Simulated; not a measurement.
# Te6I3Bi7, PBE: a self-consistent calculation at fixed positions

Program: an electronic-structure code (development build), plane waves with its own PAW datasets. The system is an isolated atom, molecule or cluster in a periodic box.

## Input

Lengths are in Å, energies in eV and positions fractional. Keys for the starting density, mixing and convergence are left out.

```yaml
crystal:
  lattice:
    - [16.156243, 0.0, 0.0]
    - [0.0, 16.156243, 0.0]
    - [0.0, 0.0, 16.156243]
  atoms:
    - { symbol: Te, position: [0.500013201, 0.347563242, 0.260294192] }
    - { symbol: I, position: [0.367979421, 0.423793053, 0.384320045] }
    - { symbol: Te, position: [0.500013201, 0.347563242, 0.675512983] }
    - { symbol: Bi, position: [0.367992621, 0.271356295, 0.5] }
    - { symbol: Te, position: [0.368005822, 0.576206947, 0.260294192] }
    - { symbol: Te, position: [0.368005822, 0.576206947, 0.675512983] }
    - { symbol: Bi, position: [0.235985243, 0.5, 0.5] }
    - { symbol: I, position: [0.631994178, 0.423793053, 0.384320045] }
    - { symbol: Bi, position: [0.632007379, 0.271356295, 0.5] }
    - { symbol: Te, position: [0.632020579, 0.576206947, 0.260294192] }
    - { symbol: I, position: [0.499986799, 0.652436758, 0.384320045] }
    - { symbol: Te, position: [0.632020579, 0.576206947, 0.675512983] }
    - { symbol: Bi, position: [0.5, 0.5, 0.5] }
    - { symbol: Bi, position: [0.367992621, 0.728643705, 0.5] }
    - { symbol: Bi, position: [0.764014757, 0.5, 0.5] }
    - { symbol: Bi, position: [0.632007379, 0.728643705, 0.5] }
kpoints:
  mp_grid: { grid: [1, 1, 1], shift: [0.0, 0.0, 0.0] }
magnetization:
  spin_polarized: false
scf:
  occupations: { method: gaussian, width: 0.036 }
  lower_state_search: "off"
hamiltonian:
  pseudopotentials: { kind: paw }
  xc: pbe
basis:
  ecutwfc: 420
```

## Result

- Free energy: -151177.5848 eV per cell, -9448.5990 eV per atom (its zero depends on the PAW datasets)
- Energy extrapolated to zero smearing: -151177.5794 eV per cell
- Valence electrons: 252
- k-points at the start of the run: 1
- Spin: not polarised

Electrons near each atom are the smooth valence density's integral over a sphere (radii in Å: Te 1.40, I 1.40, Bi 1.40). The spheres may overlap, only waves up to 11 Å⁻¹ are summed, and the values aren't ionic charges.

| Atom | Electrons |
|---|---|
| Te 1 | 13.93 |
| I 2 | 14.96 |
| Te 3 | 13.82 |
| Bi 4 | 12.61 |
| Te 5 | 13.93 |
| Te 6 | 13.82 |
| Bi 7 | 12.61 |
| I 8 | 14.96 |
| Bi 9 | 12.61 |
| Te 10 | 13.93 |
| I 11 | 14.96 |
| Te 12 | 13.82 |
| Bi 13 | 12.53 |
| Bi 14 | 12.61 |
| Bi 15 | 12.62 |
| Bi 16 | 12.61 |

Long-wave Fourier components of the smooth valence density, as its integral over the cell times exp(-iG·r), in electrons:

| h k l | d, Å | Re | Im |
|---|---|---|---|
| 0 0 1 | 16.156 | -163 | -38.1 |
| 0 1 0 | 16.156 | -164 | 1.59 |
| 1 0 0 | 16.156 | -164 | 0.00 |
| 0 1 1 | 11.424 | 96.3 | 29.7 |
| 0 1 -1 | 11.424 | 98.0 | -28.8 |
| 1 0 1 | 11.424 | 97.0 | 29.3 |
| 1 0 -1 | 11.424 | 97.0 | -29.3 |
| 1 1 0 | 11.424 | 100 | 2.94 |
| 1 -1 0 | 11.424 | 100 | -2.94 |
| 1 1 1 | 9.328 | -52.8 | -20.9 |
| 1 1 -1 | 9.328 | -49.5 | 22.4 |
| 1 -1 1 | 9.328 | -49.5 | -22.4 |
| 1 -1 -1 | 9.328 | -52.8 | 20.9 |
| 0 0 2 | 8.078 | 29.3 | 16.1 |

This state isn't known to be the ground state.
